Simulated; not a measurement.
# Sb2Ir2O6, a composed functional: a self-consistent calculation at fixed positions

Program: an electronic-structure code (development build), plane waves with its own PAW datasets. The cell is a known structure type with other elements put in, at an estimated volume. It was generated, and needn't be a real material.

## Input

Lengths are in Å, energies in eV and positions fractional. Keys for the starting density, mixing and convergence are left out.

```yaml
crystal:
  lattice:
    - [3.17716248, 0.0, 0.0]
    - [1.58858074, -4.99386743, 0.0]
    - [0.0, 0.0, -7.38052918]
  atoms:
    - { symbol: Sb, position: [0.2496, 0.5008, 0.75] }
    - { symbol: Sb, position: [0.7504, 0.4992, 0.25] }
    - { symbol: Ir, position: [0.0, 0.0, 0.0] }
    - { symbol: Ir, position: [0.0, 0.0, 0.5] }
    - { symbol: O, position: [0.92512, 0.14976, 0.75] }
    - { symbol: O, position: [0.07488, 0.85024, 0.25] }
    - { symbol: O, position: [0.62673, 0.74654, 0.95006] }
    - { symbol: O, position: [0.37327, 0.25346, 0.45006] }
    - { symbol: O, position: [0.37327, 0.25346, 0.04994] }
    - { symbol: O, position: [0.62673, 0.74654, 0.54994] }
kpoints:
  mp_grid: { grid: [6, 4, 3], shift: [0.5, 0.0, 0.0] }
magnetization:
  spin_polarized: false
scf:
  occupations: { method: fermi_dirac }
  lower_state_search: "off"
hamiltonian:
  pseudopotentials: { kind: paw }
  xc: { exchange: rpw86, correlation: lyp }
basis:
  ecutwfc: 420
```

## Result

- Free energy: -40493.5672 eV per cell, -4049.3567 eV per atom (its zero depends on the PAW datasets)
- Energy extrapolated to zero smearing: -40493.5570 eV per cell
- Valence electrons: 100
- k-points at the start of the run: 24
- Spin: not polarised

Electrons near each atom are the smooth valence density's integral over a sphere (radii in Å: Sb 1.40, Ir 1.40, O 0.95). The spheres may overlap, only waves up to 11 Å⁻¹ are summed, and the values aren't ionic charges.

| Atom | Electrons |
|---|---|
| Sb 1 | 12.84 |
| Sb 2 | 12.84 |
| Ir 3 | 16.41 |
| Ir 4 | 16.41 |
| O 5 | 5.77 |
| O 6 | 5.77 |
| O 7 | 5.71 |
| O 8 | 5.71 |
| O 9 | 5.71 |
| O 10 | 5.71 |

Long-wave Fourier components of the smooth valence density, as its integral over the cell times exp(-iG·r), in electrons:

| h k l | d, Å | Re | Im |
|---|---|---|---|
| 0 1 0 | 4.994 | 9.62 | 0.00 |
| 0 1 1 | 4.136 | 1.78 | 0.00 |
| 0 1 -1 | 4.136 | -1.78 | 0.00 |
| 0 0 2 | 3.690 | 9.05 | 0.00 |
| 1 0 0 | 3.028 | 15.4 | 0.00 |
| 1 1 0 | 3.028 | 15.4 | 0.00 |
| 0 1 2 | 2.968 | 31.3 | 0.00 |
| 0 1 -2 | 2.968 | 31.3 | 0.00 |
| 1 0 1 | 2.801 | 8.98 | 0.00 |
| 1 0 -1 | 2.801 | -8.98 | 0.00 |
| 1 1 1 | 2.801 | -8.98 | 0.00 |
| 1 1 -1 | 2.801 | 8.98 | 0.00 |
| 0 2 0 | 2.497 | 13.0 | 0.00 |
| 0 2 1 | 2.365 | 7.40 | 0.00 |

This state isn't known to be the ground state.
